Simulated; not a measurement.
# Ba2Mn2P2O2, a composed functional: a self-consistent calculation at fixed positions

Program: an electronic-structure code (development build), plane waves with its own PAW datasets. The cell is a known structure type with other elements put in, at an estimated volume. It was generated, and needn't be a real material.

## Input

Lengths are in Å, energies in eV and positions fractional. Keys for the starting density, mixing and convergence are left out.

```yaml
crystal:
  lattice:
    - [4.093314, 0.0, 0.0]
    - [0.0, 4.093314, 0.0]
    - [0.0, 0.0, 9.30853]
  atoms:
    - { symbol: Ba, position: [0.25, 0.25, 0.33343] }
    - { symbol: Ba, position: [0.75, 0.75, 0.66657] }
    - { symbol: Mn, position: [0.25, 0.75, 0.0] }
    - { symbol: Mn, position: [0.75, 0.25, 0.0] }
    - { symbol: P, position: [0.75, 0.75, 0.1444] }
    - { symbol: P, position: [0.25, 0.25, 0.8556] }
    - { symbol: O, position: [0.25, 0.75, 0.5] }
    - { symbol: O, position: [0.75, 0.25, 0.5] }
kpoints:
  mp_grid: { grid: [3, 3, 1], shift: [0, 0, 0] }
magnetization:
  spin_polarized: false
scf:
  occupations: { method: fermi_dirac }
hamiltonian:
  pseudopotentials: { kind: paw }
  xc:
    exchange: hjs_pbesol
    correlation: pbesol
    exx: { coeff: 0.171, omega: 0.161 }
basis:
  ecutwfc: 420
```

## Result

The hybrid ran on the mesh above. Its free energy and density were then corrected to a 5×5×2 mesh, by adding the change that a PBEsol run showed between the two meshes.

- Free energy: -22121.7596 eV per cell, -2765.2199 eV per atom (its zero depends on the PAW datasets)
- Valence electrons: 72
- k-points at the start of the run: 3
- Spin: not polarised

Electrons near each atom are the smooth valence density's integral over a sphere (radii in Å: Ba 1.40, Mn 1.40, P 1.39, O 0.95). The spheres may overlap, only waves up to 11 Å⁻¹ are summed, and the values aren't ionic charges.

| Atom | Electrons |
|---|---|
| Ba 1 | 7.44 |
| Ba 2 | 7.44 |
| Mn 3 | 14.46 |
| Mn 4 | 14.46 |
| P 5 | 4.52 |
| P 6 | 4.52 |
| O 7 | 5.50 |
| O 8 | 5.50 |

Long-wave Fourier components of the smooth valence density, as its integral over the cell times exp(-iG·r), in electrons:

| h k l | d, Å | Re | Im |
|---|---|---|---|
| 0 0 1 | 9.309 | 13.5 | 0.00 |
| 0 0 2 | 4.654 | 28.7 | 0.00 |
| 0 1 1 | 3.747 | -4.39 | 0.00 |
| 0 1 -1 | 3.747 | 4.39 | 0.00 |
| 1 0 1 | 3.747 | -4.39 | 0.00 |
| 1 0 -1 | 3.747 | 4.39 | 0.00 |
| 0 0 3 | 3.103 | 15.8 | 0.00 |
| 0 1 2 | 3.074 | 9.78 | 0.00 |
| 0 1 -2 | 3.074 | -9.78 | 0.00 |
| 1 0 2 | 3.074 | 9.78 | 0.00 |
| 1 0 -2 | 3.074 | -9.78 | 0.00 |
| 1 1 0 | 2.894 | 19.4 | 0.00 |
| 1 -1 0 | 2.894 | -19.4 | 0.00 |
| 1 1 1 | 2.764 | 12.3 | 0.00 |

This state isn't known to be the ground state.
